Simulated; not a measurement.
# TmSn2Ru2, PBE: a self-consistent calculation at fixed positions

Program: an electronic-structure code (development build), plane waves with its own PAW datasets. The cell is a known structure type with other elements put in, then strained and with its atoms displaced. It was generated, and needn't be a real material.

## Input

Lengths are in Å, energies in eV and positions fractional. Keys for the starting density, mixing and convergence are left out.

```yaml
crystal:
  lattice:
    - [0.015859, 4.429082, 0.007558]
    - [4.390382, 0.015859, -0.00533]
    - [2.209212, 2.213833, -5.012103]
  atoms:
    - { symbol: Tm, position: [0.992246, 0.020357, 0.987609] }
    - { symbol: Sn, position: [0.343729, 0.383328, 0.276431] }
    - { symbol: Sn, position: [0.63066, 0.572202, 0.76033] }
    - { symbol: Ru, position: [0.789121, 0.235915, 0.483415] }
    - { symbol: Ru, position: [0.223341, 0.735439, 0.505227] }
kpoints:
  mp_grid: { grid: [5, 5, 4], shift: [0.5, 0.5, 0.5] }
magnetization:
  spin_polarized: false
scf:
  occupations: { method: fermi_dirac }
  lower_state_search: "off"
hamiltonian:
  pseudopotentials: { kind: paw }
  xc: pbe
basis:
  ecutwfc: 420
```

## Result

- Free energy: -36716.3655 eV per cell, -7343.2731 eV per atom (its zero depends on the PAW datasets)
- Energy extrapolated to zero smearing: -36716.1338 eV per cell
- Valence electrons: 83
- k-points at the start of the run: 50
- Spin: not polarised

Electrons near each atom are the smooth valence density's integral over a sphere (radii in Å: Tm 1.40, Sn 1.40, Ru 1.40). The spheres may overlap, only waves up to 11 Å⁻¹ are summed, and the values aren't ionic charges.

| Atom | Electrons |
|---|---|
| Tm 1 | 20.82 |
| Sn 2 | 13.03 |
| Sn 3 | 12.77 |
| Ru 4 | 15.46 |
| Ru 5 | 15.44 |

Long-wave Fourier components of the smooth valence density, as its integral over the cell times exp(-iG·r), in electrons:

| h k l | d, Å | Re | Im |
|---|---|---|---|
| 0 0 1 | 5.013 | -8.16 | 0.71 |
| 1 0 0 | 4.056 | 10.7 | -0.31 |
| 1 0 1 | 4.046 | -0.49 | 2.85 |
| 0 1 1 | 4.025 | 6.13 | -1.38 |
| 0 1 0 | 4.018 | 1.38 | -4.66 |
| 1 1 1 | 3.129 | 12.9 | 0.01 |
| 1 -1 0 | 3.107 | 12.4 | 4.44 |
| 1 0 -1 | 2.672 | 21.7 | 2.25 |
| 1 0 2 | 2.663 | 25.6 | 1.50 |
| 0 1 2 | 2.662 | 29.7 | -0.40 |
| 0 1 -1 | 2.656 | 24.0 | -0.73 |
| 1 1 0 | 2.655 | 32.4 | -0.06 |
| 1 1 2 | 2.654 | 29.0 | 3.21 |
| 1 -1 -1 | 2.646 | 25.6 | -1.54 |

This state isn't known to be the ground state.
